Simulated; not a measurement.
# Hg6Si2O7, a composed functional: a self-consistent calculation at fixed positions

Program: an electronic-structure code (development build), plane waves with its own PAW datasets. The cell matches entry 9001301 of the Crystallography Open Database, at 1.046 times its volume per atom.

## Input

Lengths are in Å, energies in eV and positions fractional. Keys for the starting density, mixing and convergence are left out.

```yaml
crystal:
  lattice:
    - [5.966991, 3.897453, 0.0]
    - [5.966991, -3.897453, 0.0]
    - [2.251842, 0.0, -5.650007]
  atoms:
    - { symbol: Hg, position: [0.114, 0.114, 0.951] }
    - { symbol: Hg, position: [0.886, 0.886, 0.049] }
    - { symbol: Hg, position: [0.3578, 0.8732, 0.4211] }
    - { symbol: Hg, position: [0.1268, 0.6422, 0.5789] }
    - { symbol: Hg, position: [0.6422, 0.1268, 0.5789] }
    - { symbol: Hg, position: [0.8732, 0.3578, 0.4211] }
    - { symbol: Si, position: [0.6491, 0.6491, 0.895] }
    - { symbol: Si, position: [0.3509, 0.3509, 0.105] }
    - { symbol: O, position: [0.303, 0.303, 0.887] }
    - { symbol: O, position: [0.697, 0.697, 0.113] }
    - { symbol: O, position: [0.479, 0.143, 0.272] }
    - { symbol: O, position: [0.857, 0.521, 0.728] }
    - { symbol: O, position: [0.521, 0.857, 0.728] }
    - { symbol: O, position: [0.143, 0.479, 0.272] }
    - { symbol: O, position: [0.5, 0.5, 0.0] }
kpoints:
  mp_grid: { grid: [3, 3, 3], shift: [0.5, 0.5, 0.0] }
magnetization:
  spin_polarized: false
scf:
  occupations: { method: gaussian, width: 0.2417 }
  lower_state_search: "off"
hamiltonian:
  pseudopotentials: { kind: paw }
  xc:
    exchange: { pbe: { weight: 1.0, kappa: 0.983, mu: 0.2478 } }
    correlation: pbe
basis:
  ecutwfc: 420
```

## Result

- Free energy: -88470.5220 eV per cell, -5898.0348 eV per atom (its zero depends on the PAW datasets)
- Energy extrapolated to zero smearing: -88470.5220 eV per cell
- Valence electrons: 170
- k-points at the start of the run: 10
- Spin: not polarised

Electrons near each atom are the smooth valence density's integral over a sphere (radii in Å: Hg 1.40, Si 1.40, O 0.95). The spheres may overlap, only waves up to 11 Å⁻¹ are summed, and the values aren't ionic charges.

| Atom | Electrons |
|---|---|
| Hg 1 | 18.56 |
| Hg 2 | 18.56 |
| Hg 3 | 18.54 |
| Hg 4 | 18.54 |
| Hg 5 | 18.54 |
| Hg 6 | 18.54 |
| Si 7 | 7.23 |
| Si 8 | 7.23 |
| O 9 | 5.78 |
| O 10 | 5.78 |
| O 11 | 5.78 |
| O 12 | 5.78 |
| O 13 | 5.78 |
| O 14 | 5.78 |
| O 15 | 5.95 |

Long-wave Fourier components of the smooth valence density, as its integral over the cell times exp(-iG·r), in electrons:

| h k l | d, Å | Re | Im |
|---|---|---|---|
| 1 0 0 | 6.376 | 12.3 | 0.00 |
| 0 1 0 | 6.376 | 12.3 | 0.00 |
| 0 0 1 | 5.650 | -12.6 | 0.00 |
| 1 1 0 | 5.543 | -7.55 | 0.00 |
| 1 1 1 | 4.986 | -10.6 | 0.00 |
| 1 0 1 | 4.762 | 11.8 | 0.00 |
| 0 1 1 | 4.762 | 11.8 | 0.00 |
| 1 -1 0 | 3.897 | -21.5 | 0.00 |
| 1 0 -1 | 3.842 | 10.4 | 0.00 |
| 0 1 -1 | 3.842 | 10.4 | 0.00 |
| 1 2 1 | 3.419 | -4.92 | 0.00 |
| 2 1 1 | 3.419 | -4.92 | 0.00 |
| 1 1 -1 | 3.380 | 4.78 | 0.00 |
| 1 2 0 | 3.339 | -1.77 | 0.00 |

This state isn't known to be the ground state.
